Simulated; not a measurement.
# Ti4C2S2, LDA: a self-consistent calculation at fixed positions

Program: an electronic-structure code (development build), plane waves with its own PAW datasets. The cell is disordered. It was generated, and needn't be a real material.

## Input

Lengths are in Å, energies in eV and positions fractional. Keys for the starting density, mixing and convergence are left out.

```yaml
crystal:
  lattice:
    - [5.050292, -0.144456, -0.319945]
    - [-0.467979, 4.236374, -0.109618]
    - [-0.467097, -0.257211, 4.986611]
  atoms:
    - { symbol: Ti, position: [0.272803, 0.665454, 0.386313] }
    - { symbol: Ti, position: [0.216388, 0.121574, 0.775211] }
    - { symbol: Ti, position: [0.794468, 0.197368, 0.397799] }
    - { symbol: Ti, position: [0.742828, 0.358469, 0.897456] }
    - { symbol: C, position: [0.172482, 0.615653, 0.917948] }
    - { symbol: C, position: [0.934988, 0.675756, 0.624638] }
    - { symbol: S, position: [0.527365, 0.837261, 0.039734] }
    - { symbol: S, position: [0.946972, 0.874558, 0.07165] }
kpoints:
  mp_grid: { grid: [4, 4, 4], shift: [0.5, 0.5, 0.5] }
magnetization:
  spin_polarized: false
scf:
  occupations: { method: fermi_dirac, width: 0.0169 }
  lower_state_search: "off"
hamiltonian:
  pseudopotentials: { kind: paw }
  xc: lda
basis:
  ecutwfc: 420
```

## Result

- Free energy: -12023.2055 eV per cell, -1502.9007 eV per atom (its zero depends on the PAW datasets)
- Energy extrapolated to zero smearing: -12023.2010 eV per cell
- Valence electrons: 68
- k-points at the start of the run: 32
- Spin: not polarised

Electrons near each atom are the smooth valence density's integral over a sphere (radii in Å: Ti 1.40, C 1.06, S 1.32). The spheres may overlap, only waves up to 11 Å⁻¹ are summed, and the values aren't ionic charges.

| Atom | Electrons |
|---|---|
| Ti 1 | 11.05 |
| Ti 2 | 11.42 |
| Ti 3 | 11.26 |
| Ti 4 | 11.45 |
| C 5 | 3.99 |
| C 6 | 3.70 |
| S 7 | 6.04 |
| S 8 | 6.17 |

Long-wave Fourier components of the smooth valence density, as its integral over the cell times exp(-iG·r), in electrons:

| h k l | d, Å | Re | Im |
|---|---|---|---|
| 1 0 0 | 4.946 | 7.34 | 0.60 |
| 0 0 1 | 4.935 | 2.77 | 4.23 |
| 0 1 0 | 4.207 | 0.36 | -3.48 |
| 1 0 -1 | 3.824 | -5.74 | 1.24 |
| 1 -1 0 | 3.469 | -13.3 | -0.49 |
| 0 1 -1 | 3.353 | -7.84 | -1.29 |
| 1 0 1 | 3.236 | 1.27 | 6.08 |
| 0 1 1 | 3.069 | 7.94 | -0.17 |
| 1 1 0 | 2.993 | 14.2 | -3.45 |
| 1 -1 -1 | 2.896 | -8.42 | -15.4 |
| 1 -1 1 | 2.783 | 17.8 | 0.54 |
| 1 1 -1 | 2.767 | -14.0 | 3.95 |
| 2 0 0 | 2.473 | -19.7 | 2.22 |
| 0 0 2 | 2.468 | 1.93 | 17.2 |

This state isn't known to be the ground state.
